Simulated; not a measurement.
# Ba2SbMnO6, r2SCAN: a self-consistent calculation at fixed positions

Program: an electronic-structure code (development build), plane waves with its own PAW datasets. The cell is a known structure type with other elements put in, then strained and with its atoms displaced. It was generated, and needn't be a real material.

## Input

Lengths are in Å, energies in eV and positions fractional. Keys for the starting density, mixing and convergence are left out.

```yaml
crystal:
  lattice:
    - [-0.045893, 5.609789, -0.014369]
    - [5.686975, -0.045893, -0.008037]
    - [2.826387, 2.792399, -4.072069]
  atoms:
    - { symbol: Ba, position: [0.254393, 0.751427, 0.486815] }
    - { symbol: Ba, position: [0.760157, 0.279417, 0.461493] }
    - { symbol: Sb, position: [0.00238, 0.000826, 0.994513] }
    - { symbol: Mn, position: [0.490757, 0.489178, 0.00899] }
    - { symbol: O, position: [0.774711, 0.763952, 0.457932] }
    - { symbol: O, position: [0.217673, 0.227568, 0.541265] }
    - { symbol: O, position: [0.250069, 0.256476, 0.959258] }
    - { symbol: O, position: [0.253988, 0.773974, 0.961178] }
    - { symbol: O, position: [0.76535, 0.770902, 0.975037] }
    - { symbol: O, position: [0.779968, 0.247247, 0.977678] }
kpoints:
  mp_grid: { grid: [4, 4, 5], shift: [0.0, 0.0, 0.0] }
magnetization:
  spin_polarized: false
scf:
  occupations: { method: fermi_dirac, width: 0.018 }
  lower_state_search: "off"
hamiltonian:
  pseudopotentials: { kind: paw }
  xc: r2scan
basis:
  ecutwfc: 500
```

## Result

- Free energy: -25747.8591 eV per cell, -2574.7859 eV per atom (its zero depends on the PAW datasets)
- Energy extrapolated to zero smearing: -25747.8523 eV per cell
- Valence electrons: 86
- k-points at the start of the run: 42
- Spin: not polarised

Electrons near each atom are the smooth valence density's integral over a sphere (radii in Å: Ba 1.40, Sb 1.40, Mn 1.40, O 0.95). The spheres may overlap, only waves up to 11 Å⁻¹ are summed, and the values aren't ionic charges.

| Atom | Electrons |
|---|---|
| Ba 1 | 7.43 |
| Ba 2 | 7.43 |
| Sb 3 | 14.86 |
| Mn 4 | 14.31 |
| O 5 | 5.80 |
| O 6 | 5.83 |
| O 7 | 5.83 |
| O 8 | 5.78 |
| O 9 | 5.78 |
| O 10 | 5.80 |

Long-wave Fourier components of the smooth valence density, as its integral over the cell times exp(-iG·r), in electrons:

| h k l | d, Å | Re | Im |
|---|---|---|---|
| 0 1 1 | 4.665 | 2.00 | 0.41 |
| 0 1 0 | 4.652 | 0.54 | -0.86 |
| 1 0 1 | 4.627 | 3.04 | 0.61 |
| 1 0 0 | 4.604 | 2.49 | -0.96 |
| 0 0 1 | 4.061 | 22.3 | 2.08 |
| 1 -1 0 | 4.026 | 22.4 | 0.02 |
| 1 1 1 | 3.961 | 22.3 | 0.76 |
| 1 -1 1 | 2.861 | 15.7 | 1.66 |
| 1 -1 -1 | 2.857 | 16.3 | 0.01 |
| 1 1 2 | 2.844 | 16.0 | 0.61 |
| 0 2 1 | 2.843 | 15.7 | 0.47 |
| 1 1 0 | 2.828 | 15.7 | -0.53 |
| 2 0 1 | 2.805 | 15.6 | 0.72 |
| 0 1 2 | 2.447 | -3.51 | 1.14 |

This state isn't known to be the ground state.
